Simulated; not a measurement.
# Si2As2Ta2, ωPBEh: a self-consistent calculation at fixed positions

Program: an electronic-structure code (development build), plane waves with its own PAW datasets. The cell is strained, with displaced atoms. It was generated, and needn't be a real material.

## Input

Lengths are in Å, energies in eV and positions fractional. Keys for the starting density, mixing and convergence are left out.

```yaml
crystal:
  lattice:
    - [3.537962, 0.038026, 0.018511]
    - [0.038026, 3.441148, 0.020728]
    - [0.041567, 0.046544, 7.634337]
  atoms:
    - { symbol: Si, position: [0.026123, 0.043078, 0.004128] }
    - { symbol: Si, position: [0.501672, 0.48587, 0.980334] }
    - { symbol: As, position: [0.467017, 0.991423, 0.601429] }
    - { symbol: As, position: [0.019059, 0.453558, 0.407143] }
    - { symbol: Ta, position: [0.538621, 0.066443, 0.258313] }
    - { symbol: Ta, position: [0.02384, 0.493333, 0.754453] }
kpoints:
  mp_grid: { grid: [3, 3, 2], shift: [0, 0, 0] }
magnetization:
  spin_polarized: false
scf:
  occupations: { method: fermi_dirac }
hamiltonian:
  pseudopotentials: { kind: paw }
  xc: wpbeh
basis:
  ecutwfc: 420
```

## Result

The hybrid ran on the mesh above. Its free energy and density were then corrected to a 5×5×3 mesh, by adding the change that a PBE run showed between the two meshes.

- Free energy: -30835.7100 eV per cell, -5139.2850 eV per atom (its zero depends on the PAW datasets)
- Valence electrons: 64
- k-points at the start of the run: 10
- Spin: not polarised

Electrons near each atom are the smooth valence density's integral over a sphere (radii in Å: Si 1.40, As 1.40, Ta 1.40). The spheres may overlap, only waves up to 11 Å⁻¹ are summed, and the values aren't ionic charges.

| Atom | Electrons |
|---|---|
| Si 1 | 4.02 |
| Si 2 | 4.06 |
| As 3 | 14.39 |
| As 4 | 14.46 |
| Ta 5 | 11.42 |
| Ta 6 | 11.57 |

Long-wave Fourier components of the smooth valence density, as its integral over the cell times exp(-iG·r), in electrons:

| h k l | d, Å | Re | Im |
|---|---|---|---|
| 0 0 1 | 7.634 | -16.5 | 0.95 |
| 0 0 2 | 3.817 | -5.13 | 1.30 |
| 1 0 0 | 3.537 | 0.30 | -3.16 |
| 0 1 0 | 3.440 | -0.32 | -6.60 |
| 1 0 1 | 3.222 | 3.53 | 4.32 |
| 1 0 -1 | 3.197 | -3.24 | 0.63 |
| 0 1 1 | 3.151 | -5.13 | -0.13 |
| 0 1 -1 | 3.123 | 3.89 | 3.40 |
| 1 0 2 | 2.608 | -0.05 | 14.9 |
| 1 0 -2 | 2.581 | 1.68 | -17.8 |
| 0 1 2 | 2.571 | 2.85 | -15.3 |
| 0 0 3 | 2.545 | 5.99 | -0.25 |
| 0 1 -2 | 2.540 | -3.36 | 17.7 |
| 1 1 0 | 2.493 | -25.2 | -0.24 |

This state isn't known to be the ground state.
